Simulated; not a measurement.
# TaO, PBE: a self-consistent calculation at fixed positions

Program: an electronic-structure code (development build), plane waves with its own PAW datasets. The cell is a known structure type with other elements put in, then strained and with its atoms displaced. It was generated, and needn't be a real material.

## Input

Lengths are in Å, energies in eV and positions fractional. Keys for the starting density, mixing and convergence are left out.

```yaml
crystal:
  lattice:
    - [0.008522, 2.311997, 2.298071]
    - [2.301986, 0.002442, 2.30415]
    - [2.271675, 2.287765, 0.032753]
  atoms:
    - { symbol: Ta, position: [0.973813, 0.039064, 0.011098] }
    - { symbol: O, position: [0.451886, 0.498842, 0.552232] }
kpoints:
  mp_grid: { grid: [7, 7, 7], shift: [0.5, 0.5, 0.0] }
magnetization:
  spin_polarized: false
scf:
  occupations: { method: fermi_dirac }
  lower_state_search: "off"
hamiltonian:
  pseudopotentials: { kind: paw }
  xc: pbe
basis:
  ecutwfc: 420
```

## Result

- Free energy: -10498.9273 eV per cell, -5249.4637 eV per atom (its zero depends on the PAW datasets)
- Energy extrapolated to zero smearing: -10498.9005 eV per cell
- Valence electrons: 19
- k-points at the start of the run: 172
- Spin: not polarised

Electrons near each atom are the smooth valence density's integral over a sphere (radii in Å: Ta 1.40, O 0.95). The spheres may overlap, only waves up to 11 Å⁻¹ are summed, and the values aren't ionic charges.

| Atom | Electrons |
|---|---|
| Ta 1 | 11.24 |
| O 2 | 5.73 |

Long-wave Fourier components of the smooth valence density, as its integral over the cell times exp(-iG·r), in electrons:

| h k l | d, Å | Re | Im |
|---|---|---|---|
| 1 1 1 | 2.659 | 1.55 | -0.78 |
| 0 1 0 | 2.656 | 1.43 | -1.42 |
| 1 0 0 | 2.646 | 1.69 | -0.29 |
| 0 0 1 | 2.609 | 1.69 | 0.93 |
| 1 0 1 | 2.299 | 7.94 | 0.33 |
| 1 1 0 | 2.284 | 7.71 | 0.69 |
| 0 1 1 | 2.282 | 7.49 | -2.46 |
| 2 1 1 | 1.630 | 4.18 | 0.65 |
| 1 2 1 | 1.629 | 4.11 | -0.82 |
| 1 -1 0 | 1.627 | 4.00 | 1.46 |
| 1 1 2 | 1.612 | 3.97 | -1.17 |
| 0 1 -1 | 1.611 | 3.99 | 0.36 |
| 1 0 -1 | 1.601 | 3.61 | 1.71 |
| 2 0 1 | 1.390 | -0.36 | -0.14 |

This state isn't known to be the ground state.
